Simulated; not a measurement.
# K, r2SCAN: a self-consistent calculation at fixed positions

Program: an electronic-structure code (development build), plane waves with its own PAW datasets. The cell is a known structure type with other elements put in, at an estimated volume. It was generated, and needn't be a real material.

## Input

Lengths are in Å, energies in eV and positions fractional. Keys for the starting density, mixing and convergence are left out.

```yaml
crystal:
  lattice:
    - [-2.678155, 2.678155, 2.678155]
    - [2.678155, -2.678155, 2.678155]
    - [2.678155, 2.678155, -2.678155]
  atoms:
    - { symbol: K, position: [0.0, 0.0, 0.0] }
kpoints:
  mp_grid: { grid: [5, 5, 5], shift: [0.5, 0.5, 0.5] }
magnetization:
  spin_polarized: false
scf:
  occupations: { method: fermi_dirac, width: 0.0258 }
  lower_state_search: "off"
hamiltonian:
  pseudopotentials: { kind: paw }
  xc: r2scan
basis:
  ecutwfc: 500
```

## Result

- Free energy: -1542.4517 eV per cell, -1542.4517 eV per atom (its zero depends on the PAW datasets)
- Energy extrapolated to zero smearing: -1542.4487 eV per cell
- Valence electrons: 9
- k-points at the start of the run: 10
- Spin: not polarised

Electrons near each atom are the smooth valence density's integral over a sphere (radii in Å: K 1.40). The spheres may overlap, only waves up to 11 Å⁻¹ are summed, and the values aren't ionic charges.

| Atom | Electrons |
|---|---|
| K 1 | 7.80 |

Long-wave Fourier components of the smooth valence density, as its integral over the cell times exp(-iG·r), in electrons:

| h k l | d, Å | Re | Im |
|---|---|---|---|
| 0 0 1 | 3.788 | 5.95 | 0.00 |
| 0 1 0 | 3.788 | 5.95 | 0.00 |
| 0 1 -1 | 3.788 | 5.95 | 0.00 |
| 1 0 0 | 3.788 | 5.95 | 0.00 |
| 1 0 -1 | 3.788 | 5.95 | 0.00 |
| 1 -1 0 | 3.788 | 5.95 | 0.00 |
| 1 1 -1 | 2.678 | 4.54 | 0.00 |
| 1 -1 1 | 2.678 | 4.54 | 0.00 |
| 1 -1 -1 | 2.678 | 4.54 | 0.00 |
| 0 1 1 | 2.187 | 3.46 | 0.00 |
| 0 1 -2 | 2.187 | 3.46 | 0.00 |
| 0 2 -1 | 2.187 | 3.46 | 0.00 |
| 1 0 1 | 2.187 | 3.46 | 0.00 |
| 1 0 -2 | 2.187 | 3.46 | 0.00 |

This state isn't known to be the ground state.
